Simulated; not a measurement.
# BiKO6Br6, a composed functional: a self-consistent calculation at fixed positions

Program: an electronic-structure code (development build), plane waves with its own PAW datasets. The cell is a known structure type with other elements put in, then strained and with its atoms displaced. It was generated, and needn't be a real material.

## Input

Lengths are in Å, energies in eV and positions fractional. Keys for the starting density, mixing and convergence are left out.

```yaml
crystal:
  lattice:
    - [4.939403, 2.832381, 2.844325]
    - [-4.938933, 2.836057, 2.839837]
    - [0.003419, -5.665489, 2.839135]
  atoms:
    - { symbol: Bi, position: [0.994969, 0.012392, 0.00392] }
    - { symbol: K, position: [0.466687, 0.485791, 0.495454] }
    - { symbol: O, position: [0.288768, 0.919817, 0.273789] }
    - { symbol: O, position: [0.263841, 0.271875, 0.913549] }
    - { symbol: O, position: [0.894996, 0.252448, 0.293365] }
    - { symbol: O, position: [0.731929, 0.091125, 0.70581] }
    - { symbol: O, position: [0.042932, 0.712198, 0.73846] }
    - { symbol: O, position: [0.726877, 0.689241, 0.072568] }
    - { symbol: Br, position: [0.642973, 0.351165, 0.020864] }
    - { symbol: Br, position: [0.993023, 0.646871, 0.322204] }
    - { symbol: Br, position: [0.363087, 0.976879, 0.665922] }
    - { symbol: Br, position: [0.37231, 0.69862, 0.966952] }
    - { symbol: Br, position: [0.984266, 0.335314, 0.652651] }
    - { symbol: Br, position: [0.652378, 0.995059, 0.326788] }
kpoints:
  mp_grid: { grid: [3, 3, 3], shift: [0.0, 0.5, 0.5] }
magnetization:
  spin_polarized: false
scf:
  occupations: { method: gaussian, width: 0.2324 }
  lower_state_search: "off"
hamiltonian:
  pseudopotentials: { kind: paw }
  xc:
    exchange: { pbe: { weight: 1.0, kappa: 1.108, mu: 0.1486 } }
    correlation: pbe
basis:
  ecutwfc: 420
```

## Result

- Free energy: -33621.9289 eV per cell, -2401.5663 eV per atom (its zero depends on the PAW datasets)
- Energy extrapolated to zero smearing: -33621.7743 eV per cell
- Valence electrons: 102
- k-points at the start of the run: 14
- Spin: not polarised

Electrons near each atom are the smooth valence density's integral over a sphere (radii in Å: Bi 1.40, K 1.40, O 0.95, Br 1.40). The spheres may overlap, only waves up to 11 Å⁻¹ are summed, and the values aren't ionic charges.

| Atom | Electrons |
|---|---|
| Bi 1 | 12.59 |
| K 2 | 7.81 |
| O 3 | 5.42 |
| O 4 | 5.42 |
| O 5 | 5.49 |
| O 6 | 5.45 |
| O 7 | 5.42 |
| O 8 | 5.48 |
| Br 9 | 6.07 |
| Br 10 | 6.02 |
| Br 11 | 5.96 |
| Br 12 | 6.00 |
| Br 13 | 6.04 |
| Br 14 | 6.11 |

Long-wave Fourier components of the smooth valence density, as its integral over the cell times exp(-iG·r), in electrons:

| h k l | d, Å | Re | Im |
|---|---|---|---|
| 1 0 0 | 6.036 | 8.50 | 2.17 |
| 0 1 0 | 6.033 | 9.97 | -0.93 |
| 0 0 1 | 6.016 | 10.3 | -0.14 |
| 1 -1 0 | 4.939 | -0.07 | 1.04 |
| 0 1 -1 | 4.917 | 2.56 | 2.48 |
| 1 0 -1 | 4.914 | 0.17 | -0.27 |
| 1 -1 1 | 3.820 | 15.1 | -2.38 |
| 1 -1 -1 | 3.815 | 17.9 | -2.74 |
| 1 0 1 | 3.814 | 12.4 | 1.19 |
| 0 1 1 | 3.811 | 10.4 | 1.18 |
| 1 1 0 | 3.811 | 11.6 | -1.55 |
| 1 1 -1 | 3.804 | 13.5 | -2.37 |
| 2 -1 0 | 3.023 | -8.46 | -2.03 |
| 1 -2 0 | 3.022 | -15.8 | 4.65 |

This state isn't known to be the ground state.
